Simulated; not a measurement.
# ZnCa2N2, a composed functional: a self-consistent calculation at fixed positions

Program: an electronic-structure code (development build), plane waves with its own PAW datasets. The cell is a slab in vacuum. It was generated, and needn't be a real material.

## Input

Lengths are in Å, energies in eV and positions fractional. Keys for the starting density, mixing and convergence are left out.

```yaml
crystal:
  lattice:
    - [6.842369, 0.0, 0.0]
    - [0.235913, -5.028267, 0.0]
    - [0.0, 0.0, 18.79544968]
  atoms:
    - { symbol: Zn, position: [0.947811, 0.231392, 0.50372816] }
    - { symbol: Ca, position: [0.238537, 0.735827, 0.54776288] }
    - { symbol: Ca, position: [0.649936, 0.753506, 0.45223712] }
    - { symbol: "N", position: [0.682925, 0.251367, 0.46262273] }
    - { symbol: "N", position: [0.194286, 0.226252, 0.54113366] }
kpoints:
  mp_grid: { grid: [3, 4, 1], shift: [0.5, 0.5, 0.0] }
magnetization:
  spin_polarized: false
scf:
  occupations: { method: fermi_dirac }
  lower_state_search: "off"
hamiltonian:
  pseudopotentials: { kind: paw }
  xc:
    exchange: { pbe: { weight: 1.0, kappa: 0.861, mu: 0.1226 } }
    correlation: pbe
efield:
  axis: 3
  dipole_correction: true
basis:
  ecutwfc: 420
```

## Result

- Free energy: -7607.3485 eV per cell, -1521.4697 eV per atom (its zero depends on the PAW datasets)
- Energy extrapolated to zero smearing: -7607.2962 eV per cell
- Valence electrons: 42
- k-points at the start of the run: 6
- Spin: not polarised

Electrons near each atom are the smooth valence density's integral over a sphere (radii in Å: Zn 1.40, Ca 1.40, N 1.02). The spheres may overlap, only waves up to 11 Å⁻¹ are summed, and the values aren't ionic charges.

| Atom | Electrons |
|---|---|
| Zn 1 | 11.72 |
| Ca 2 | 8.34 |
| Ca 3 | 8.33 |
| N 4 | 4.50 |
| N 5 | 4.59 |

Long-wave Fourier components of the smooth valence density, as the integral over the cell of the density times exp(-iG·r), in electrons:

| h k l | d, Å | Re | Im |
|---|---|---|---|
| 0 0 1 | 18.795 | -40.2 | 0.40 |
| 0 0 2 | 9.398 | 35.4 | -0.75 |
| 1 0 0 | 6.835 | 5.80 | 1.85 |
| 1 0 1 | 6.423 | 0.59 | 0.81 |
| 1 0 -1 | 6.423 | -12.4 | -4.66 |
| 0 0 3 | 6.265 | -28.4 | 1.01 |
| 1 0 2 | 5.528 | -5.77 | -2.94 |
| 1 0 -2 | 5.528 | 18.2 | 7.21 |
| 0 1 0 | 5.028 | 1.40 | -5.00 |
| 0 1 1 | 4.857 | -1.04 | 5.24 |
| 0 1 -1 | 4.857 | -1.71 | 5.26 |
| 0 0 4 | 4.699 | 20.5 | -1.18 |
| 1 0 3 | 4.618 | 9.06 | 4.30 |
| 1 0 -3 | 4.618 | -22.5 | -9.16 |

This state isn't known to be the ground state.
